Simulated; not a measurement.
# Fe2Ge2Er, PBE: a self-consistent calculation at fixed positions

Program: an electronic-structure code (development build), plane waves with its own PAW datasets. The cell matches entry 1539809 of the Crystallography Open Database, at 1.001 times its volume per atom.

## Input

Lengths are in Å, energies in eV and positions fractional. Keys for the starting density, mixing and convergence are left out.

```yaml
crystal:
  lattice:
    - [0.0, 3.933157, 0.0]
    - [3.933157, 0.0, 0.0]
    - [1.966578, 1.966578, -5.210032]
  atoms:
    - { symbol: Fe, position: [0.75, 0.25, 0.5] }
    - { symbol: Fe, position: [0.25, 0.75, 0.5] }
    - { symbol: Ge, position: [0.375, 0.375, 0.25] }
    - { symbol: Ge, position: [0.625, 0.625, 0.75] }
    - { symbol: Er, position: [0.0, 0.0, 0.0] }
kpoints:
  mp_grid: { grid: [5, 5, 4], shift: [0.5, 0.5, 0.0] }
magnetization:
  spin_polarized: false
scf:
  occupations: { method: fermi_dirac }
  lower_state_search: "off"
hamiltonian:
  pseudopotentials: { kind: paw }
  xc: pbe
basis:
  ecutwfc: 420
```

## Result

- Free energy: -29638.9664 eV per cell, -5927.7933 eV per atom (its zero depends on the PAW datasets)
- Energy extrapolated to zero smearing: -29638.6060 eV per cell
- Valence electrons: 82
- k-points at the start of the run: 33
- Spin: not polarised

Electrons near each atom are the smooth valence density's integral over a sphere (radii in Å: Fe 1.40, Ge 1.40, Er 1.40). The spheres may overlap, only waves up to 11 Å⁻¹ are summed, and the values aren't ionic charges.

| Atom | Electrons |
|---|---|
| Fe 1 | 15.93 |
| Fe 2 | 15.93 |
| Ge 3 | 13.45 |
| Ge 4 | 13.45 |
| Er 5 | 20.02 |

Long-wave Fourier components of the smooth valence density, as its integral over the cell times exp(-iG·r), in electrons:

| h k l | d, Å | Re | Im |
|---|---|---|---|
| 0 0 1 | 5.210 | -9.76 | 0.00 |
| 0 1 0 | 3.680 | 1.14 | 0.00 |
| 1 0 0 | 3.680 | 1.14 | 0.00 |
| 0 1 1 | 3.680 | 1.14 | 0.00 |
| 1 0 1 | 3.680 | 1.14 | 0.00 |
| 1 1 1 | 2.781 | 10.4 | 0.00 |
| 1 -1 0 | 2.781 | 10.4 | 0.00 |
| 0 0 2 | 2.605 | 16.2 | 0.00 |
| 0 1 2 | 2.603 | 25.7 | 0.00 |
| 0 1 -1 | 2.603 | 25.7 | 0.00 |
| 1 0 2 | 2.603 | 25.7 | 0.00 |
| 1 0 -1 | 2.603 | 25.7 | 0.00 |
| 1 1 0 | 2.454 | 32.5 | 0.00 |
| 1 1 2 | 2.454 | 32.5 | 0.00 |

This state isn't known to be the ground state.
